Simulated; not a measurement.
# Fe4As4S4, r2SCAN: a self-consistent calculation at fixed positions

Program: an electronic-structure code (development build), plane waves with its own PAW datasets. The cell is strained, with displaced atoms. It was generated, and needn't be a real material.

## Input

Lengths are in Å, energies in eV and positions fractional. Keys for the starting density, mixing and convergence are left out.

```yaml
crystal:
  lattice:
    - [5.649907, 0.014458, 0.027102]
    - [0.014264, 5.568659, 0.026945]
    - [-2.068003, 0.020042, 5.260211]
  atoms:
    - { symbol: Fe, position: [0.284489, 0.990542, 0.289319] }
    - { symbol: Fe, position: [0.703096, 0.498316, 0.208846] }
    - { symbol: Fe, position: [0.710303, 0.010309, 0.706798] }
    - { symbol: Fe, position: [0.278378, 0.516785, 0.800085] }
    - { symbol: As, position: [0.143663, 0.142692, 0.866843] }
    - { symbol: As, position: [0.854579, 0.630109, 0.629549] }
    - { symbol: As, position: [0.8634, 0.870523, 0.144743] }
    - { symbol: As, position: [0.141568, 0.36883, 0.369107] }
    - { symbol: S, position: [0.651987, 0.133188, 0.316478] }
    - { symbol: S, position: [0.342613, 0.632568, 0.172412] }
    - { symbol: S, position: [0.345784, 0.869496, 0.68352] }
    - { symbol: S, position: [0.657118, 0.37793, 0.816767] }
kpoints:
  mp_grid: { grid: [4, 3, 4], shift: [0.5, 0.5, 0.0] }
magnetization:
  spin_polarized: false
scf:
  occupations: { method: gaussian, width: 0.0196 }
  lower_state_search: "off"
hamiltonian:
  pseudopotentials: { kind: paw }
  xc: r2scan
basis:
  ecutwfc: 500
```

## Result

- Free energy: -41029.1138 eV per cell, -3419.0928 eV per atom (its zero depends on the PAW datasets)
- Energy extrapolated to zero smearing: -41029.1138 eV per cell
- Valence electrons: 148
- k-points at the start of the run: 24
- Spin: not polarised

Electrons near each atom are the smooth valence density's integral over a sphere (radii in Å: Fe 1.40, As 1.40, S 1.32). The spheres may overlap, only waves up to 11 Å⁻¹ are summed, and the values aren't ionic charges.

| Atom | Electrons |
|---|---|
| Fe 1 | 16.68 |
| Fe 2 | 16.73 |
| Fe 3 | 16.58 |
| Fe 4 | 16.80 |
| As 5 | 14.34 |
| As 6 | 14.42 |
| As 7 | 14.36 |
| As 8 | 14.28 |
| S 9 | 5.73 |
| S 10 | 5.85 |
| S 11 | 5.72 |
| S 12 | 5.68 |

Long-wave Fourier components of the smooth valence density, as its integral over the cell times exp(-iG·r), in electrons:

| h k l | d, Å | Re | Im |
|---|---|---|---|
| 0 1 0 | 5.568 | -0.83 | 0.69 |
| 0 0 1 | 5.270 | -0.02 | -0.86 |
| 1 0 0 | 5.268 | 9.04 | -0.71 |
| 1 0 -1 | 4.662 | -0.77 | -2.49 |
| 0 1 1 | 3.846 | 3.29 | -1.12 |
| 1 1 0 | 3.843 | -15.1 | -0.32 |
| 1 -1 0 | 3.811 | 15.0 | 0.65 |
| 0 1 -1 | 3.809 | 1.53 | 0.65 |
| 1 -1 -1 | 3.577 | 40.9 | 4.25 |
| 1 1 -1 | 3.573 | 40.2 | 1.60 |
| 1 0 1 | 3.193 | -0.36 | -1.69 |
| 1 0 -2 | 2.795 | -36.8 | -1.94 |
| 2 0 -1 | 2.794 | -0.61 | 1.16 |
| 0 2 0 | 2.784 | 39.0 | -1.97 |

This state isn't known to be the ground state.
